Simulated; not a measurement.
# Ru2O4, PBEsol: a self-consistent calculation at fixed positions

Program: an electronic-structure code (development build), plane waves with its own PAW datasets. The cell matches entry 1548818 of the Crystallography Open Database, at 0.988 times its volume per atom.

## Input

Lengths are in Å, energies in eV and positions fractional. Keys for the starting density, mixing and convergence are left out.

```yaml
crystal:
  lattice:
    - [4.47377097, 0.0, 0.0]
    - [0.0, 4.47377097, 0.0]
    - [0.0, 0.0, 3.09406196]
  atoms:
    - { symbol: Ru, position: [0.0, 0.0, 0.0] }
    - { symbol: Ru, position: [0.5, 0.5, 0.5] }
    - { symbol: O, position: [0.3058, 0.3058, 0.0] }
    - { symbol: O, position: [0.1942, 0.8058, 0.5] }
    - { symbol: O, position: [0.6942, 0.6942, 0.0] }
    - { symbol: O, position: [0.8058, 0.1942, 0.5] }
kpoints:
  mp_grid: { grid: [4, 4, 6], shift: [0.0, 0.0, 0.0] }
magnetization:
  spin_polarized: false
scf:
  occupations: { method: cold, width: 0.0546 }
  lower_state_search: "off"
hamiltonian:
  pseudopotentials: { kind: paw }
  xc: pbesol
basis:
  ecutwfc: 420
```

## Result

- Free energy: -13872.7935 eV per cell, -2312.1323 eV per atom (its zero depends on the PAW datasets)
- Energy extrapolated to zero smearing: -13872.7935 eV per cell
- Valence electrons: 56
- k-points at the start of the run: 24
- Spin: not polarised

Electrons near each atom are the smooth valence density's integral over a sphere (radii in Å: Ru 1.40, O 0.95). The spheres may overlap, only waves up to 11 Å⁻¹ are summed, and the values aren't ionic charges.

| Atom | Electrons |
|---|---|
| Ru 1 | 15.94 |
| Ru 2 | 15.94 |
| O 3 | 5.73 |
| O 4 | 5.73 |
| O 5 | 5.73 |
| O 6 | 5.73 |

Long-wave Fourier components of the smooth valence density, as its integral over the cell times exp(-iG·r), in electrons:

| h k l | d, Å | Re | Im |
|---|---|---|---|
| 1 1 0 | 3.163 | 21.9 | 0.00 |
| 1 -1 0 | 3.163 | 21.9 | 0.00 |
| 0 1 1 | 2.545 | 10.8 | 0.00 |
| 0 1 -1 | 2.545 | 10.8 | 0.00 |
| 1 0 1 | 2.545 | 10.8 | 0.00 |
| 1 0 -1 | 2.545 | 10.8 | 0.00 |
| 0 2 0 | 2.237 | 3.31 | 0.00 |
| 2 0 0 | 2.237 | 3.31 | 0.00 |
| 1 1 1 | 2.212 | -11.8 | 0.00 |
| 1 1 -1 | 2.212 | -11.8 | 0.00 |
| 1 -1 1 | 2.212 | 11.8 | 0.00 |
| 1 -1 -1 | 2.212 | 11.8 | 0.00 |
| 1 2 0 | 2.001 | 7.31 | 0.00 |
| 1 -2 0 | 2.001 | -7.31 | 0.00 |

This state isn't known to be the ground state.
